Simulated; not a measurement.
# N4H8MnCl2, r2SCAN: a self-consistent calculation at fixed positions

Program: an electronic-structure code (development build), plane waves with its own PAW datasets. The cell is strained, with displaced atoms. It was generated, and needn't be a real material.

## Input

Lengths are in Å, energies in eV and positions fractional. Keys for the starting density, mixing and convergence are left out.

```yaml
crystal:
  lattice:
    - [4.431026, 3.984877, -0.011872]
    - [4.526276, -4.092852, -0.105924]
    - [1.184588, -0.062173, -4.149592]
  atoms:
    - { symbol: "N", position: [0.248306, 0.85474, 0.614348] }
    - { symbol: "N", position: [0.141162, 0.753266, 0.39866] }
    - { symbol: "N", position: [0.750512, 0.150481, 0.389727] }
    - { symbol: "N", position: [0.845836, 0.250778, 0.610953] }
    - { symbol: H, position: [0.332791, 0.979445, 0.481553] }
    - { symbol: H, position: [0.012837, 0.664271, 0.521607] }
    - { symbol: H, position: [0.672968, 0.004964, 0.514557] }
    - { symbol: H, position: [0.985077, 0.33174, 0.461887] }
    - { symbol: Mn, position: [0.996426, 0.983165, 0.994134] }
    - { symbol: Cl, position: [0.276003, 0.28132, 0.989203] }
    - { symbol: Cl, position: [0.697153, 0.708035, 0.003565] }
    - { symbol: H, position: [0.366785, 0.7239, 0.706438] }
    - { symbol: H, position: [0.2699, 0.624142, 0.301908] }
    - { symbol: H, position: [0.635867, 0.269471, 0.309787] }
    - { symbol: H, position: [0.717895, 0.373063, 0.709402] }
kpoints:
  mp_grid: { grid: [3, 3, 4], shift: [0.5, 0.0, 0.0] }
magnetization:
  spin_polarized: false
scf:
  occupations: { method: fermi_dirac }
  lower_state_search: "off"
hamiltonian:
  pseudopotentials: { kind: paw }
  xc: r2scan
basis:
  ecutwfc: 500
```

## Result

- Free energy: -7741.1017 eV per cell, -516.0734 eV per atom (its zero depends on the PAW datasets)
- Energy extrapolated to zero smearing: -7740.9715 eV per cell
- Valence electrons: 57
- k-points at the start of the run: 19
- Spin: not polarised

Electrons near each atom are the smooth valence density's integral over a sphere (radii in Å: N 1.02, H 0.66, Mn 1.40, Cl 1.28). The spheres may overlap, only waves up to 11 Å⁻¹ are summed, and the values aren't ionic charges.

| Atom | Electrons |
|---|---|
| N 1 | 5.42 |
| N 2 | 5.36 |
| N 3 | 5.46 |
| N 4 | 5.35 |
| H 5 | 1.07 |
| H 6 | 1.04 |
| H 7 | 0.94 |
| H 8 | 0.93 |
| Mn 9 | 14.11 |
| Cl 10 | 6.21 |
| Cl 11 | 6.21 |
| H 12 | 0.87 |
| H 13 | 0.77 |
| H 14 | 1.01 |
| H 15 | 0.81 |

Long-wave Fourier components of the smooth valence density, as its integral over the cell times exp(-iG·r), in electrons:

| h k l | d, Å | Re | Im |
|---|---|---|---|
| 0 1 0 | 5.929 | 15.5 | 1.25 |
| 1 0 0 | 5.832 | 15.5 | 0.30 |
| 1 1 0 | 4.290 | 17.5 | 0.65 |
| 0 0 1 | 4.133 | 6.03 | 0.88 |
| 1 -1 0 | 4.037 | 5.60 | -0.91 |
| 0 1 1 | 3.795 | 6.23 | 1.53 |
| 1 0 1 | 3.698 | 6.62 | 0.21 |
| 1 1 1 | 3.524 | 1.27 | 0.79 |
| 1 0 -1 | 3.120 | 4.14 | -0.26 |
| 0 1 -1 | 3.093 | 4.85 | 0.61 |
| 0 2 0 | 2.964 | -5.26 | 2.01 |
| 1 -1 -1 | 2.922 | 26.2 | -0.56 |
| 2 0 0 | 2.916 | -4.76 | -0.79 |
| 1 -1 1 | 2.855 | 26.1 | 0.15 |

This state isn't known to be the ground state.
